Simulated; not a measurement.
# Pr3CaN, r2SCANh: a self-consistent calculation at fixed positions

Program: an electronic-structure code (development build), plane waves with its own PAW datasets. The cell is a known structure type with other elements put in, at an estimated volume. It was generated, and needn't be a real material.

## Input

Lengths are in Å, energies in eV and positions fractional. Keys for the starting density, mixing and convergence are left out.

```yaml
crystal:
  lattice:
    - [5.021383, 0.0, 0.0]
    - [0.0, 5.021383, 0.0]
    - [0.0, 0.0, 5.021383]
  atoms:
    - { symbol: Pr, position: [0.5, 0.5, 0.0] }
    - { symbol: Pr, position: [0.0, 0.5, 0.5] }
    - { symbol: Pr, position: [0.5, 0.0, 0.5] }
    - { symbol: Ca, position: [0.0, 0.0, 0.0] }
    - { symbol: "N", position: [0.5, 0.5, 0.5] }
kpoints:
  mp_grid: { grid: [2, 2, 2], shift: [0, 0, 0] }
magnetization:
  spin_polarized: false
scf:
  occupations: { method: fermi_dirac }
hamiltonian:
  pseudopotentials: { kind: paw }
  xc: r2scanh
basis:
  ecutwfc: 500
```

## Result

The hybrid ran on the mesh above. Its free energy and density were then corrected to a 4×4×4 mesh, by adding the change that an r2SCAN run showed between the two meshes.

- Free energy: -23047.5970 eV per cell, -4609.5194 eV per atom (its zero depends on the PAW datasets)
- Valence electrons: 54
- k-points at the start of the run: 4
- Spin: not polarised

Electrons near each atom are the smooth valence density's integral over a sphere (radii in Å: Pr 1.40, Ca 1.40, N 1.02). The spheres may overlap, only waves up to 11 Å⁻¹ are summed, and the values aren't ionic charges.

| Atom | Electrons |
|---|---|
| Pr 1 | 10.47 |
| Pr 2 | 10.47 |
| Pr 3 | 10.47 |
| Ca 4 | 8.53 |
| N 5 | 4.85 |

Long-wave Fourier components of the smooth valence density, as its integral over the cell times exp(-iG·r), in electrons:

| h k l | d, Å | Re | Im |
|---|---|---|---|
| 0 0 1 | 5.021 | -5.92 | 0.00 |
| 0 1 0 | 5.021 | -5.92 | 0.00 |
| 1 0 0 | 5.021 | -5.92 | 0.00 |
| 0 1 1 | 3.551 | 3.39 | 0.00 |
| 0 1 -1 | 3.551 | 3.39 | 0.00 |
| 1 0 1 | 3.551 | 3.39 | 0.00 |
| 1 0 -1 | 3.551 | 3.39 | 0.00 |
| 1 1 0 | 3.551 | 3.39 | 0.00 |
| 1 -1 0 | 3.551 | 3.39 | 0.00 |
| 1 1 1 | 2.899 | 17.7 | 0.00 |
| 1 1 -1 | 2.899 | 17.7 | 0.00 |
| 1 -1 1 | 2.899 | 17.7 | 0.00 |
| 1 -1 -1 | 2.899 | 17.7 | 0.00 |
| 0 0 2 | 2.511 | 20.1 | 0.00 |

This state isn't known to be the ground state.
